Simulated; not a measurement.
# O6Ti2B2, a composed functional +U: a self-consistent calculation at fixed positions

Program: an electronic-structure code (development build), plane waves with its own PAW datasets. The cell is strained, with displaced atoms. It was generated, and needn't be a real material.

## Input

Lengths are in Å, energies in eV and positions fractional. Keys for the starting density, mixing and convergence are left out.

```yaml
crystal:
  lattice:
    - [2.307477, 4.003793, 0.001306]
    - [-2.308658, 4.004475, 0.00215]
    - [-0.000506, -2.667291, 4.930534]
  atoms:
    - { symbol: O, position: [0.932723, 0.237006, 0.740602] }
    - { symbol: O, position: [0.531164, 0.953268, 0.75973] }
    - { symbol: O, position: [0.266225, 0.540959, 0.754926] }
    - { symbol: O, position: [0.037312, 0.773015, 0.250622] }
    - { symbol: O, position: [0.4421, 0.056541, 0.254214] }
    - { symbol: O, position: [0.775729, 0.445221, 0.280619] }
    - { symbol: Ti, position: [0.998843, 0.025311, 0.018615] }
    - { symbol: Ti, position: [0.503414, 0.508574, 0.494187] }
    - { symbol: B, position: [0.285753, 0.266497, 0.762823] }
    - { symbol: B, position: [0.739987, 0.793809, 0.247642] }
kpoints:
  mp_grid: { grid: [5, 5, 4], shift: [0.0, 0.0, 0.5] }
magnetization:
  spin_polarized: false
scf:
  occupations: { method: gaussian, width: 0.1173 }
  lower_state_search: "off"
hamiltonian:
  pseudopotentials: { kind: paw }
  xc:
    exchange: { pbe: { weight: 1.0, kappa: 0.576, mu: 0.1779 } }
    correlation: lda
  hubbard:
    projectors: all-electron-ortho-atomic
    sites: [{ species: Ti, l: d, u_eff: 5.39 }]
basis:
  ecutwfc: 420
```

## Result

- Free energy: -8759.6640 eV per cell, -875.9664 eV per atom (its zero depends on the PAW datasets)
- Energy extrapolated to zero smearing: -8759.6564 eV per cell
- Valence electrons: 66
- k-points at the start of the run: 50
- Spin: not polarised

Electrons near each atom are the smooth valence density's integral over a sphere (radii in Å: O 0.95, Ti 1.40, B 1.15). The spheres may overlap, only waves up to 11 Å⁻¹ are summed, and the values aren't ionic charges.

| Atom | Electrons |
|---|---|
| O 1 | 5.82 |
| O 2 | 6.02 |
| O 3 | 6.06 |
| O 4 | 6.04 |
| O 5 | 6.06 |
| O 6 | 5.85 |
| Ti 7 | 11.50 |
| Ti 8 | 11.45 |
| B 9 | 5.49 |
| B 10 | 5.19 |

Eigenvalues of the Hubbard occupation matrices (for one spin):

- Ti 7 3d: 0.05 0.07 0.17 0.21 0.64
- Ti 8 3d: 0.06 0.07 0.21 0.22 0.51

Long-wave Fourier components of the smooth valence density, as its integral over the cell times exp(-iG·r), in electrons:

| h k l | d, Å | Re | Im |
|---|---|---|---|
| 0 0 1 | 4.932 | -0.84 | -1.27 |
| 1 1 -1 | 3.864 | -0.19 | 0.49 |
| 0 1 0 | 3.862 | 1.23 | -1.77 |
| 1 0 0 | 3.860 | -0.23 | 0.36 |
| 1 1 0 | 3.523 | 10.2 | -1.55 |
| 1 0 -1 | 3.518 | 8.65 | 1.38 |
| 0 1 -1 | 3.517 | 10.3 | 0.59 |
| 0 1 1 | 2.717 | 19.1 | -2.13 |
| 1 1 -2 | 2.716 | 17.0 | -0.20 |
| 1 0 1 | 2.716 | 17.8 | -3.35 |
| 0 0 2 | 2.466 | -12.9 | 1.07 |
| 1 1 1 | 2.381 | -0.66 | 0.76 |
| 1 0 -2 | 2.378 | 1.03 | 3.14 |
| 0 1 -2 | 2.378 | -1.09 | 2.64 |

This state isn't known to be the ground state.
